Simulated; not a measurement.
# V2F6, LDA +U: a self-consistent calculation at fixed positions

Program: an electronic-structure code (development build), plane waves with its own PAW datasets. The cell is a known structure type with other elements put in, at an estimated volume. It was generated, and needn't be a real material.

## Input

Lengths are in Å, energies in eV and positions fractional. Keys for the starting density, mixing and convergence are left out.

```yaml
crystal:
  lattice:
    - [3.93186723, 0.0, 0.0]
    - [0.0, 3.93186723, 0.0]
    - [0.0, 0.0, 7.86373446]
  atoms:
    - { symbol: V, position: [0.0, 0.0, 0.0], spin: 2.0 }
    - { symbol: V, position: [0.0, 0.0, 0.5], spin: 2.0 }
    - { symbol: F, position: [0.5, 0.0, 0.0] }
    - { symbol: F, position: [0.5, 0.0, 0.5] }
    - { symbol: F, position: [0.0, 0.5, 0.0] }
    - { symbol: F, position: [0.0, 0.5, 0.5] }
    - { symbol: F, position: [0.0, 0.0, 0.25] }
    - { symbol: F, position: [0.0, 0.0, 0.75] }
kpoints:
  mp_grid: { grid: [5, 5, 3], shift: [0.5, 0.5, 0.5] }
magnetization:
  spin_polarized: true
scf:
  occupations: { method: fermi_dirac }
hamiltonian:
  pseudopotentials: { kind: paw }
  xc: lda
  hubbard:
    projectors: all-electron-ortho-atomic
    sites: [{ species: V, l: d, u_eff: 2.87 }]
basis:
  ecutwfc: 420
```

## Result

- Free energy: -10485.2290 eV per cell, -1310.6536 eV per atom (its zero depends on the PAW datasets)
- Energy extrapolated to zero smearing: -10485.2277 eV per cell
- Valence electrons: 68
- k-points at the start of the run: 38 (the crystal's symmetry wasn't imposed)
- Spin: collinear
- Total spin moment of the cell: about 4.0 μB

Electrons near each atom are the smooth valence density's integral over a sphere (radii in Å: V 1.40, F 0.96). The spheres may overlap, only waves up to 11 Å⁻¹ are summed, and the values aren't ionic charges. The spin moments are the program's own, from other spheres that don't overlap.

| Atom | Electrons | Spin moment, μB |
|---|---|---|
| V 1 | 12.60 | 1.55 |
| V 2 | 12.60 | 1.55 |
| F 3 | 6.72 | 0.02 |
| F 4 | 6.72 | 0.02 |
| F 5 | 6.72 | 0.02 |
| F 6 | 6.72 | 0.02 |
| F 7 | 6.72 | 0.00 |
| F 8 | 6.72 | 0.00 |

Long-wave Fourier components of the smooth valence density, as the integral over the cell of the density times exp(-iG·r), in electrons:

| h k l | d, Å | Re | Im |
|---|---|---|---|
| 0 0 2 | 3.932 | 31.1 | 0.00 |
| 0 1 0 | 3.932 | 31.0 | 0.00 |
| 1 0 0 | 3.932 | 31.0 | 0.00 |
| 1 0 1 | 3.517 | 0.05 | 0.00 |
| 1 0 -1 | 3.517 | -0.05 | 0.00 |
| 0 1 2 | 2.780 | 5.05 | 0.00 |
| 0 1 -2 | 2.780 | 4.86 | 0.00 |
| 1 0 2 | 2.780 | 4.95 | 0.00 |
| 1 0 -2 | 2.780 | 4.95 | 0.00 |
| 1 1 0 | 2.780 | 4.92 | 0.00 |
| 1 -1 0 | 2.780 | 4.92 | 0.00 |
| 1 1 1 | 2.621 | 0.11 | 0.00 |
| 1 1 -1 | 2.621 | 0.08 | 0.00 |
| 1 -1 1 | 2.621 | -0.08 | 0.00 |

This state isn't known to be the ground state.
